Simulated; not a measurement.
# FeP3Zn4, LDA: a self-consistent calculation at fixed positions

Program: an electronic-structure code (development build), plane waves with its own PAW datasets. The cell is a known structure type with other elements put in, at an estimated volume. It was generated, and needn't be a real material.

## Input

Lengths are in Å, energies in eV and positions fractional. Keys for the starting density, mixing and convergence are left out.

```yaml
crystal:
  lattice:
    - [3.808705, 0.0, 0.0]
    - [0.0, 3.808705, 0.0]
    - [0.0, 0.0, 9.633031]
  atoms:
    - { symbol: Fe, position: [0.0, 0.0, 0.5] }
    - { symbol: P, position: [0.5, 0.5, 0.27771] }
    - { symbol: P, position: [0.5, 0.5, 0.72229] }
    - { symbol: P, position: [0.0, 0.0, 0.0] }
    - { symbol: Zn, position: [0.0, 0.5, 0.15339] }
    - { symbol: Zn, position: [0.5, 0.0, 0.15339] }
    - { symbol: Zn, position: [0.0, 0.5, 0.84661] }
    - { symbol: Zn, position: [0.5, 0.0, 0.84661] }
kpoints:
  mp_grid: { grid: [5, 5, 2], shift: [0.0, 0.0, 0.5] }
magnetization:
  spin_polarized: false
scf:
  occupations: { method: fermi_dirac }
  lower_state_search: "off"
hamiltonian:
  pseudopotentials: { kind: paw }
  xc: lda
basis:
  ecutwfc: 420
```

## Result

- Free energy: -19576.7475 eV per cell, -2447.0934 eV per atom (its zero depends on the PAW datasets)
- Energy extrapolated to zero smearing: -19576.5057 eV per cell
- Valence electrons: 79
- k-points at the start of the run: 6
- Spin: not polarised

Electrons near each atom are the smooth valence density's integral over a sphere (radii in Å: Fe 1.40, P 1.39, Zn 1.40). The spheres may overlap, only waves up to 11 Å⁻¹ are summed, and the values aren't ionic charges.

| Atom | Electrons |
|---|---|
| Fe 1 | 14.77 |
| P 2 | 4.77 |
| P 3 | 4.77 |
| P 4 | 4.93 |
| Zn 5 | 11.87 |
| Zn 6 | 11.87 |
| Zn 7 | 11.87 |
| Zn 8 | 11.87 |

Long-wave Fourier components of the smooth valence density, as its integral over the cell times exp(-iG·r), in electrons:

| h k l | d, Å | Re | Im |
|---|---|---|---|
| 0 0 1 | 9.633 | 13.8 | 0.00 |
| 0 0 2 | 4.816 | -3.53 | 0.00 |
| 0 1 0 | 3.809 | 9.97 | 0.00 |
| 1 0 0 | 3.809 | 9.97 | 0.00 |
| 0 1 1 | 3.542 | -9.07 | 0.00 |
| 0 1 -1 | 3.542 | -9.07 | 0.00 |
| 1 0 1 | 3.542 | -9.07 | 0.00 |
| 1 0 -1 | 3.542 | -9.07 | 0.00 |
| 0 0 3 | 3.211 | -41.6 | 0.00 |
| 0 1 2 | 2.987 | 16.5 | 0.00 |
| 0 1 -2 | 2.987 | 16.5 | 0.00 |
| 1 0 2 | 2.987 | 16.5 | 0.00 |
| 1 0 -2 | 2.987 | 16.5 | 0.00 |
| 1 1 0 | 2.693 | -16.8 | 0.00 |

This state isn't known to be the ground state.
